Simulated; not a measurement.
# V4O12Mn4, PBE +U: a self-consistent calculation at fixed positions

Program: an electronic-structure code (development build), plane waves with its own PAW datasets. The cell is a known structure type with other elements put in, at an estimated volume. It was generated, and needn't be a real material.

## Input

Lengths are in Å, energies in eV and positions fractional. Keys for the starting density, mixing and convergence are left out.

```yaml
crystal:
  lattice:
    - [0.0, 8.68624448, 0.0]
    - [-2.50750421, 1.44770708, 4.74116196]
    - [2.50750421, 1.44770708, 4.74116196]
  atoms:
    - { symbol: V, position: [0.429085, 0.712745, 0.712745] }
    - { symbol: V, position: [0.929085, 0.212745, 0.212745] }
    - { symbol: V, position: [0.070915, 0.787255, 0.787255] }
    - { symbol: V, position: [0.570915, 0.287255, 0.287255] }
    - { symbol: O, position: [0.46575, 0.2483, 0.9812] }
    - { symbol: O, position: [0.96575, 0.7483, 0.4812] }
    - { symbol: O, position: [0.142975, 0.303975, 0.925525] }
    - { symbol: O, position: [0.642975, 0.803975, 0.425525] }
    - { symbol: O, position: [0.276525, 0.791975, 0.437525] }
    - { symbol: O, position: [0.776525, 0.291975, 0.937525] }
    - { symbol: O, position: [0.03425, 0.2517, 0.5188] }
    - { symbol: O, position: [0.53425, 0.7517, 0.0188] }
    - { symbol: O, position: [0.357025, 0.196025, 0.574475] }
    - { symbol: O, position: [0.857025, 0.696025, 0.074475] }
    - { symbol: O, position: [0.223475, 0.708025, 0.062475] }
    - { symbol: O, position: [0.723475, 0.208025, 0.562475] }
    - { symbol: Mn, position: [0.322645, 0.032065, 0.032065] }
    - { symbol: Mn, position: [0.822645, 0.532065, 0.532065] }
    - { symbol: Mn, position: [0.177355, 0.467935, 0.467935] }
    - { symbol: Mn, position: [0.677355, 0.967935, 0.967935] }
kpoints:
  mp_grid: { grid: [2, 4, 4], shift: [0.0, 0.5, 0.5] }
magnetization:
  spin_polarized: true
scf:
  occupations: { method: fermi_dirac, width: 0.0192 }
hamiltonian:
  pseudopotentials: { kind: paw }
  xc: pbe
  hubbard:
    projectors: all-electron-ortho-atomic
    sites:
      - { species: Mn, l: d, u_eff: 2.34 }
      - { species: V, l: d, u_eff: 1.2 }
basis:
  ecutwfc: 420
```

## Result

- Free energy: -34050.9305 eV per cell, -1702.5465 eV per atom (its zero depends on the PAW datasets)
- Energy extrapolated to zero smearing: -34050.9234 eV per cell
- Valence electrons: 184
- k-points at the start of the run: 16
- Spin: collinear
- Total spin moment of the cell: about 23.9 μB

Electrons near each atom are the smooth valence density's integral over a sphere (radii in Å: V 1.40, O 0.95, Mn 1.40). The spheres may overlap, only waves up to 11 Å⁻¹ are summed, and the values aren't ionic charges. The spin moments are the program's own, from other spheres that don't overlap.

| Atom | Electrons | Spin moment, μB |
|---|---|---|
| V 1 | 12.21 | 1.87 |
| V 2 | 12.21 | 1.87 |
| V 3 | 12.21 | 1.87 |
| V 4 | 12.21 | 1.87 |
| O 5 | 5.75 | -0.04 |
| O 6 | 5.75 | -0.04 |
| O 7 | 5.75 | -0.04 |
| O 8 | 5.75 | -0.04 |
| O 9 | 5.75 | -0.04 |
| O 10 | 5.75 | -0.04 |
| O 11 | 5.75 | -0.04 |
| O 12 | 5.75 | -0.04 |
| O 13 | 5.75 | -0.04 |
| O 14 | 5.75 | -0.04 |
| O 15 | 5.75 | -0.04 |
| O 16 | 5.75 | -0.04 |
| Mn 17 | 15.76 | 2.98 |
| Mn 18 | 15.76 | 2.98 |
| Mn 19 | 15.76 | 2.98 |
| Mn 20 | 15.76 | 2.98 |

Long-wave Fourier components of the smooth valence density, as the integral over the cell of the density times exp(-iG·r), in electrons:

| h k l | d, Å | Re | Im |
|---|---|---|---|
| 0 1 1 | 4.741 | 16.9 | 0.00 |
| 1 0 1 | 4.154 | -9.65 | 0.00 |
| 1 1 0 | 4.154 | -9.65 | 0.00 |
| 2 0 0 | 4.154 | -9.65 | 0.00 |
| 1 0 -1 | 3.707 | -24.5 | 0.00 |
| 1 -1 0 | 3.707 | -24.5 | 0.00 |
| 2 1 1 | 3.707 | -24.5 | 0.00 |
| 1 1 2 | 2.751 | -58.9 | 0.00 |
| 1 2 1 | 2.751 | -58.9 | 0.00 |
| 2 -1 -1 | 2.751 | -58.9 | 0.00 |
| 0 1 -1 | 2.507 | 42.8 | 0.00 |
| 3 0 1 | 2.507 | 42.7 | 0.00 |
| 3 1 0 | 2.507 | 42.8 | 0.00 |
| 1 -2 -1 | 2.380 | 1.00 | 0.00 |

This state isn't known to be the ground state.
